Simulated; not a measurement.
# Cu2Na2Te2, PBE: a self-consistent calculation at fixed positions

Program: an electronic-structure code (development build), plane waves with its own PAW datasets. The cell is strained, with displaced atoms. It was generated, and needn't be a real material.

## Input

Lengths are in Å, energies in eV and positions fractional. Keys for the starting density, mixing and convergence are left out.

```yaml
crystal:
  lattice:
    - [4.534892, 0.039229, -0.083705]
    - [0.039229, 4.554818, -0.11018]
    - [-0.135877, -0.178853, 7.33271]
  atoms:
    - { symbol: Cu, position: [0.777958, 0.277952, 0.516749] }
    - { symbol: Cu, position: [0.240892, 0.758657, 0.457981] }
    - { symbol: Na, position: [0.279985, 0.214793, 0.188984] }
    - { symbol: Na, position: [0.766105, 0.765444, 0.810727] }
    - { symbol: Te, position: [0.251361, 0.195693, 0.753192] }
    - { symbol: Te, position: [0.666416, 0.775347, 0.312903] }
kpoints:
  mp_grid: { grid: [4, 4, 3], shift: [0.5, 0.0, 0.5] }
magnetization:
  spin_polarized: false
scf:
  occupations: { method: fermi_dirac, width: 0.0114 }
  lower_state_search: "off"
hamiltonian:
  pseudopotentials: { kind: paw }
  xc: pbe
basis:
  ecutwfc: 420
```

## Result

- Free energy: -30184.9447 eV per cell, -5030.8241 eV per atom (its zero depends on the PAW datasets)
- Energy extrapolated to zero smearing: -30184.9447 eV per cell
- Valence electrons: 88
- k-points at the start of the run: 24
- Spin: not polarised

Electrons near each atom are the smooth valence density's integral over a sphere (radii in Å: Cu 1.40, Na 1.40, Te 1.40). The spheres may overlap, only waves up to 11 Å⁻¹ are summed, and the values aren't ionic charges.

| Atom | Electrons |
|---|---|
| Cu 1 | 18.27 |
| Cu 2 | 18.57 |
| Na 3 | 8.28 |
| Na 4 | 8.23 |
| Te 5 | 14.13 |
| Te 6 | 14.30 |

Long-wave Fourier components of the smooth valence density, as the integral over the cell of the density times exp(-iG·r), in electrons:

| h k l | d, Å | Re | Im |
|---|---|---|---|
| 0 0 1 | 7.323 | -34.4 | -1.62 |
| 0 1 0 | 4.550 | 6.52 | 0.90 |
| 1 0 0 | 4.532 | -3.14 | -1.87 |
| 0 1 -1 | 3.951 | -11.7 | -5.12 |
| 1 0 -1 | 3.918 | -3.11 | -11.5 |
| 1 0 1 | 3.792 | -0.51 | 2.92 |
| 0 1 1 | 3.784 | 15.6 | -3.38 |
| 0 0 2 | 3.661 | -0.11 | 12.9 |
| 1 1 0 | 3.237 | -3.17 | -10.9 |
| 1 -1 0 | 3.186 | 0.12 | -1.49 |
| 1 1 -1 | 3.029 | -28.6 | 9.66 |
| 1 -1 1 | 2.930 | 36.0 | 3.04 |
| 0 1 -2 | 2.922 | 17.8 | -0.90 |
| 1 -1 -1 | 2.913 | 24.6 | -6.55 |

This state isn't known to be the ground state.
